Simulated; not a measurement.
# Au2CuCe, a composed functional +U: a self-consistent calculation at fixed positions

Program: an electronic-structure code (development build), plane waves with its own PAW datasets. The cell is a known structure type with other elements put in, then strained and with its atoms displaced. It was generated, and needn't be a real material.

## Input

Lengths are in Å, energies in eV and positions fractional. Keys for the starting density, mixing and convergence are left out.

```yaml
crystal:
  lattice:
    - [-0.011276, 3.387245, 3.383435]
    - [3.491604, -0.090528, 3.462686]
    - [3.476328, 3.45122, -0.075252]
  atoms:
    - { symbol: Au, position: [0.051575, 0.009354, 0.938891] }
    - { symbol: Au, position: [0.834264, 0.661877, 0.754571] }
    - { symbol: Cu, position: [0.490708, 0.464233, 0.556218] }
    - { symbol: Ce, position: [0.278323, 0.228785, 0.269885] }
kpoints:
  mp_grid: { grid: [5, 5, 5], shift: [0.5, 0.0, 0.5] }
magnetization:
  spin_polarized: false
scf:
  occupations: { method: gaussian, width: 0.0163 }
hamiltonian:
  pseudopotentials: { kind: paw }
  xc: { exchange: { rpw86: 0.42, pbe: 0.58 }, correlation: pbesol }
  hubbard:
    projectors: all-electron-ortho-atomic
    sites: [{ species: Au, l: d, u_eff: 1.05 }]
basis:
  ecutwfc: 420
```

## Result

- Free energy: -39651.2049 eV per cell, -9912.8012 eV per atom (its zero depends on the PAW datasets)
- Energy extrapolated to zero smearing: -39651.2044 eV per cell
- Valence electrons: 69
- k-points at the start of the run: 63
- Spin: not polarised

Electrons near each atom are the smooth valence density's integral over a sphere (radii in Å: Au 1.40, Cu 1.40, Ce 1.40). The spheres may overlap, only waves up to 11 Å⁻¹ are summed, and the values aren't ionic charges.

| Atom | Electrons |
|---|---|
| Au 1 | 17.98 |
| Au 2 | 17.88 |
| Cu 3 | 18.44 |
| Ce 4 | 9.34 |

Eigenvalues of the Hubbard occupation matrices (for one spin):

- Au 1 5d: 0.95 0.95 0.96 0.97 0.97
- Au 2 5d: 0.97 0.97 0.97 0.97 0.97

Long-wave Fourier components of the smooth valence density, as its integral over the cell times exp(-iG·r), in electrons:

| h k l | d, Å | Re | Im |
|---|---|---|---|
| 0 1 0 | 4.080 | -8.15 | 1.07 |
| 0 0 1 | 4.056 | -2.32 | 18.8 |
| 1 0 0 | 3.957 | 3.43 | 0.31 |
| 1 1 1 | 3.939 | -0.82 | -6.60 |
| 0 1 1 | 3.490 | 10.8 | -4.40 |
| 1 0 1 | 3.462 | 11.4 | 4.93 |
| 1 1 0 | 3.458 | 8.27 | -0.64 |
| 0 1 -1 | 2.503 | 31.0 | 9.21 |
| 1 -1 0 | 2.467 | 29.5 | -14.0 |
| 1 2 1 | 2.457 | 33.5 | 6.32 |
| 1 0 -1 | 2.455 | 30.5 | -5.65 |
| 1 1 2 | 2.448 | 33.0 | -2.98 |
| 2 1 1 | 2.394 | 32.2 | -8.70 |
| 1 -1 1 | 2.119 | 3.44 | 8.48 |

This state isn't known to be the ground state.
